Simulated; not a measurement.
# CoY3O, a composed functional: a self-consistent calculation at fixed positions

Program: an electronic-structure code (development build), plane waves with its own PAW datasets. The cell is a known structure type with other elements put in, at an estimated volume. It was generated, and needn't be a real material.

## Input

Lengths are in Å, energies in eV and positions fractional. Keys for the starting density, mixing and convergence are left out.

```yaml
crystal:
  lattice:
    - [4.74581635, 0.0, 0.0]
    - [0.0, 4.74581635, 0.0]
    - [0.0, 0.0, 4.74581635]
  atoms:
    - { symbol: Co, position: [0.5, 0.5, 0.5], spin: 3.0 }
    - { symbol: "Y", position: [0.5, 0.0, 0.0] }
    - { symbol: "Y", position: [0.0, 0.5, 0.0] }
    - { symbol: "Y", position: [0.0, 0.0, 0.5] }
    - { symbol: O, position: [0.0, 0.0, 0.0] }
kpoints:
  mp_grid: { grid: [4, 4, 4], shift: [0, 0, 0] }
magnetization:
  spin_polarized: true
scf:
  occupations: { method: cold, width: 0.1928 }
hamiltonian:
  pseudopotentials: { kind: paw }
  xc:
    exchange: pbe
    correlation: pbe
    exx: { coeff: 0.106, omega: 0.237 }
basis:
  ecutwfc: 420
```

## Result

- Free energy: -17244.4013 eV per cell, -3448.8803 eV per atom (its zero depends on the PAW datasets)
- Energy extrapolated to zero smearing: -17244.4101 eV per cell
- Valence electrons: 56
- k-points at the start of the run: 10
- Spin: collinear
- Total spin moment of the cell: about 1.8 μB

Electrons near each atom are the smooth valence density's integral over a sphere (radii in Å: Co 1.39, Y 1.40, O 0.95). The spheres may overlap, only waves up to 11 Å⁻¹ are summed, and the values aren't ionic charges. The spin moments are the program's own, from other spheres that don't overlap.

| Atom | Electrons | Spin moment, μB |
|---|---|---|
| Co 1 | 16.10 | 2.09 |
| Y 2 | 8.93 | -0.02 |
| Y 3 | 8.93 | -0.02 |
| Y 4 | 8.93 | -0.02 |
| O 5 | 5.73 | 0.00 |

Long-wave Fourier components of the smooth valence density, as its integral over the cell times exp(-iG·r), in electrons:

| h k l | d, Å | Re | Im |
|---|---|---|---|
| 0 0 1 | 4.746 | -1.93 | 0.00 |
| 0 1 0 | 4.746 | -1.93 | 0.00 |
| 1 0 0 | 4.746 | -1.93 | 0.00 |
| 0 1 1 | 3.356 | 12.0 | 0.00 |
| 0 1 -1 | 3.356 | 12.0 | 0.00 |
| 1 0 1 | 3.356 | 12.0 | 0.00 |
| 1 0 -1 | 3.356 | 12.0 | 0.00 |
| 1 1 0 | 3.356 | 12.0 | 0.00 |
| 1 -1 0 | 3.356 | 12.0 | 0.00 |
| 1 1 1 | 2.740 | -21.7 | 0.00 |
| 1 1 -1 | 2.740 | -21.7 | 0.00 |
| 1 -1 1 | 2.740 | -21.7 | 0.00 |
| 1 -1 -1 | 2.740 | -21.7 | 0.00 |
| 0 0 2 | 2.373 | 26.1 | 0.00 |

This state isn't known to be the ground state.
